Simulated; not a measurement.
# MgB2, PBEsol: a self-consistent calculation at fixed positions

Program: an electronic-structure code (development build), plane waves with its own PAW datasets. The cell is strained, with displaced atoms. It was generated, and needn't be a real material.

## Input

Lengths are in Å, energies in eV and positions fractional. Keys for the starting density, mixing and convergence are left out.

```yaml
crystal:
  lattice:
    - [3.165306, -0.087829, 0.001231]
    - [-1.658715, 2.811782, 0.036692]
    - [0.001406, 0.049195, 3.490406]
  atoms:
    - { symbol: Mg, position: [0.972739, 0.013536, 0.992277] }
    - { symbol: B, position: [0.334581, 0.665362, 0.4937] }
    - { symbol: B, position: [0.664834, 0.34545, 0.500526] }
kpoints:
  mp_grid: { grid: [7, 6, 5], shift: [0.0, 0.5, 0.0] }
magnetization:
  spin_polarized: false
scf:
  occupations: { method: fermi_dirac }
  lower_state_search: "off"
hamiltonian:
  pseudopotentials: { kind: paw }
  xc: pbesol
basis:
  ecutwfc: 420
```

## Result

- Free energy: -2217.6295 eV per cell, -739.2098 eV per atom (its zero depends on the PAW datasets)
- Energy extrapolated to zero smearing: -2217.6202 eV per cell
- Valence electrons: 16
- k-points at the start of the run: 105
- Spin: not polarised

Electrons near each atom are the smooth valence density's integral over a sphere (radii in Å: Mg 1.40, B 1.15). The spheres may overlap, only waves up to 11 Å⁻¹ are summed, and the values aren't ionic charges.

| Atom | Electrons |
|---|---|
| Mg 1 | 9.26 |
| B 2 | 3.03 |
| B 3 | 3.01 |

Long-wave Fourier components of the smooth valence density, as its integral over the cell times exp(-iG·r), in electrons:

| h k l | d, Å | Re | Im |
|---|---|---|---|
| 0 0 1 | 3.489 | 4.08 | 0.31 |
| 1 -1 0 | 2.812 | 5.53 | 1.72 |
| 0 1 0 | 2.764 | 5.48 | -0.54 |
| 1 0 0 | 2.681 | 5.48 | 1.16 |
| 1 -1 -1 | 2.203 | 6.55 | 1.26 |
| 0 1 1 | 2.196 | 6.85 | -0.24 |
| 1 -1 1 | 2.176 | 6.38 | 1.84 |
| 1 0 1 | 2.142 | 6.45 | 1.32 |
| 0 1 -1 | 2.138 | 6.58 | -0.83 |
| 1 0 -1 | 2.111 | 6.51 | 0.71 |
| 0 0 2 | 1.745 | 5.74 | 0.52 |
| 1 -2 0 | 1.632 | 4.81 | 1.67 |
| 2 -1 0 | 1.581 | 4.42 | 2.00 |
| 1 1 0 | 1.555 | 4.79 | 0.41 |

This state isn't known to be the ground state.
